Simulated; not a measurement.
# Mo6S8Eu, PBEsol: a self-consistent calculation at fixed positions

Program: an electronic-structure code (development build), plane waves with its own PAW datasets. The cell is strained, with displaced atoms. It was generated, and needn't be a real material.

## Input

Lengths are in Å, energies in eV and positions fractional. Keys for the starting density, mixing and convergence are left out.

```yaml
crystal:
  lattice:
    - [6.609278, -0.193556, -0.012294]
    - [-0.110267, 6.753937, -0.172133]
    - [0.199467, -0.092844, 6.725673]
  atoms:
    - { symbol: Mo, position: [0.573376, 0.216046, 0.413639] }
    - { symbol: Mo, position: [0.418542, 0.772117, 0.579776] }
    - { symbol: S, position: [0.739589, 0.358667, 0.136101] }
    - { symbol: S, position: [0.258801, 0.63693, 0.871909] }
    - { symbol: S, position: [0.134266, 0.744447, 0.386211] }
    - { symbol: S, position: [0.855156, 0.252773, 0.613637] }
    - { symbol: S, position: [0.381936, 0.110166, 0.735254] }
    - { symbol: S, position: [0.620017, 0.89468, 0.282476] }
    - { symbol: S, position: [0.250717, 0.228604, 0.233123] }
    - { symbol: S, position: [0.772713, 0.748702, 0.75888] }
    - { symbol: Mo, position: [0.408319, 0.558622, 0.222424] }
    - { symbol: Mo, position: [0.592385, 0.427206, 0.768788] }
    - { symbol: Eu, position: [0.008099, 0.991939, 0.0089] }
    - { symbol: Mo, position: [0.213197, 0.42594, 0.586479] }
    - { symbol: Mo, position: [0.771336, 0.580571, 0.43857] }
kpoints:
  mp_grid: { grid: [3, 3, 3], shift: [0.0, 0.0, 0.5] }
magnetization:
  spin_polarized: false
scf:
  occupations: { method: fermi_dirac }
  lower_state_search: "off"
hamiltonian:
  pseudopotentials: { kind: paw }
  xc: pbesol
basis:
  ecutwfc: 420
```

## Result

- Free energy: -45133.7658 eV per cell, -3008.9177 eV per atom (its zero depends on the PAW datasets)
- Energy extrapolated to zero smearing: -45133.2311 eV per cell
- Valence electrons: 149
- k-points at the start of the run: 14
- Spin: not polarised

Electrons near each atom are the smooth valence density's integral over a sphere (radii in Å: Mo 1.40, S 1.32, Eu 1.40). The spheres may overlap, only waves up to 11 Å⁻¹ are summed, and the values aren't ionic charges.

| Atom | Electrons |
|---|---|
| Mo 1 | 12.98 |
| Mo 2 | 12.90 |
| S 3 | 5.44 |
| S 4 | 5.49 |
| S 5 | 5.49 |
| S 6 | 5.55 |
| S 7 | 5.39 |
| S 8 | 5.46 |
| S 9 | 5.43 |
| S 10 | 5.45 |
| Mo 11 | 12.65 |
| Mo 12 | 12.77 |
| Eu 13 | 14.67 |
| Mo 14 | 12.65 |
| Mo 15 | 12.74 |

Long-wave Fourier components of the smooth valence density, as its integral over the cell times exp(-iG·r), in electrons:

| h k l | d, Å | Re | Im |
|---|---|---|---|
| 0 1 0 | 6.745 | -23.4 | 0.17 |
| 0 0 1 | 6.722 | -26.3 | 0.48 |
| 1 0 0 | 6.603 | -23.8 | -0.82 |
| 0 1 -1 | 4.856 | 19.7 | 2.19 |
| 1 -1 0 | 4.827 | 12.3 | -2.70 |
| 1 0 1 | 4.774 | 21.9 | -1.38 |
| 0 1 1 | 4.672 | 19.1 | -3.55 |
| 1 0 -1 | 4.649 | 17.8 | -3.05 |
| 1 1 0 | 4.617 | 23.3 | 1.50 |
| 1 -1 1 | 4.011 | 20.5 | -2.19 |
| 1 -1 -1 | 3.836 | 18.6 | 0.01 |
| 1 1 -1 | 3.820 | 14.6 | 1.88 |
| 1 1 1 | 3.792 | 24.1 | -0.30 |
| 0 2 0 | 3.373 | 3.72 | -0.58 |

This state isn't known to be the ground state.
